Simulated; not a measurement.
# Fe2B2Tm, PBE: a self-consistent calculation at fixed positions

Program: an electronic-structure code (development build), plane waves with its own PAW datasets. The cell matches entry 1510692 of the Crystallography Open Database, at 1.007 times its volume per atom.

## Input

Lengths are in Å, energies in eV and positions fractional. Keys for the starting density, mixing and convergence are left out.

```yaml
crystal:
  lattice:
    - [0.0, 3.514886, 0.0]
    - [3.514886, 0.0, 0.0]
    - [1.757443, 1.757443, -4.681504]
  atoms:
    - { symbol: Fe, position: [0.75, 0.25, 0.5] }
    - { symbol: Fe, position: [0.25, 0.75, 0.5] }
    - { symbol: B, position: [0.375, 0.375, 0.25] }
    - { symbol: B, position: [0.625, 0.625, 0.75] }
    - { symbol: Tm, position: [0.0, 0.0, 0.0] }
kpoints:
  mp_grid: { grid: [6, 6, 4], shift: [0.0, 0.0, 0.5] }
magnetization:
  spin_polarized: false
scf:
  occupations: { method: methfessel_paxton, width: 0.0168 }
  lower_state_search: "off"
hamiltonian:
  pseudopotentials: { kind: paw }
  xc: pbe
basis:
  ecutwfc: 420
```

## Result

- Free energy: -22185.4420 eV per cell, -4437.0884 eV per atom (its zero depends on the PAW datasets)
- Energy extrapolated to zero smearing: -22185.4420 eV per cell
- Valence electrons: 61
- k-points at the start of the run: 42
- Spin: not polarised

Electrons near each atom are the smooth valence density's integral over a sphere (radii in Å: Fe 1.40, B 1.15, Tm 1.40). The spheres may overlap, only waves up to 11 Å⁻¹ are summed, and the values aren't ionic charges.

| Atom | Electrons |
|---|---|
| Fe 1 | 16.34 |
| Fe 2 | 16.34 |
| B 3 | 2.93 |
| B 4 | 2.93 |
| Tm 5 | 21.05 |

Long-wave Fourier components of the smooth valence density, as its integral over the cell times exp(-iG·r), in electrons:

| h k l | d, Å | Re | Im |
|---|---|---|---|
| 0 0 1 | 4.681 | -8.40 | 0.00 |
| 0 1 0 | 3.291 | 14.4 | 0.00 |
| 0 1 1 | 3.291 | 14.4 | 0.00 |
| 1 0 0 | 3.291 | 14.4 | 0.00 |
| 1 0 1 | 3.291 | 14.4 | 0.00 |
| 1 1 1 | 2.485 | -4.36 | 0.00 |
| 1 -1 0 | 2.485 | -4.36 | 0.00 |
| 0 0 2 | 2.341 | 30.8 | 0.00 |
| 0 1 2 | 2.334 | 14.5 | 0.00 |
| 0 1 -1 | 2.334 | 14.5 | 0.00 |
| 1 0 2 | 2.334 | 14.5 | 0.00 |
| 1 0 -1 | 2.334 | 14.5 | 0.00 |
| 1 1 0 | 2.195 | 30.8 | 0.00 |
| 1 1 2 | 2.195 | 30.8 | 0.00 |

This state isn't known to be the ground state.
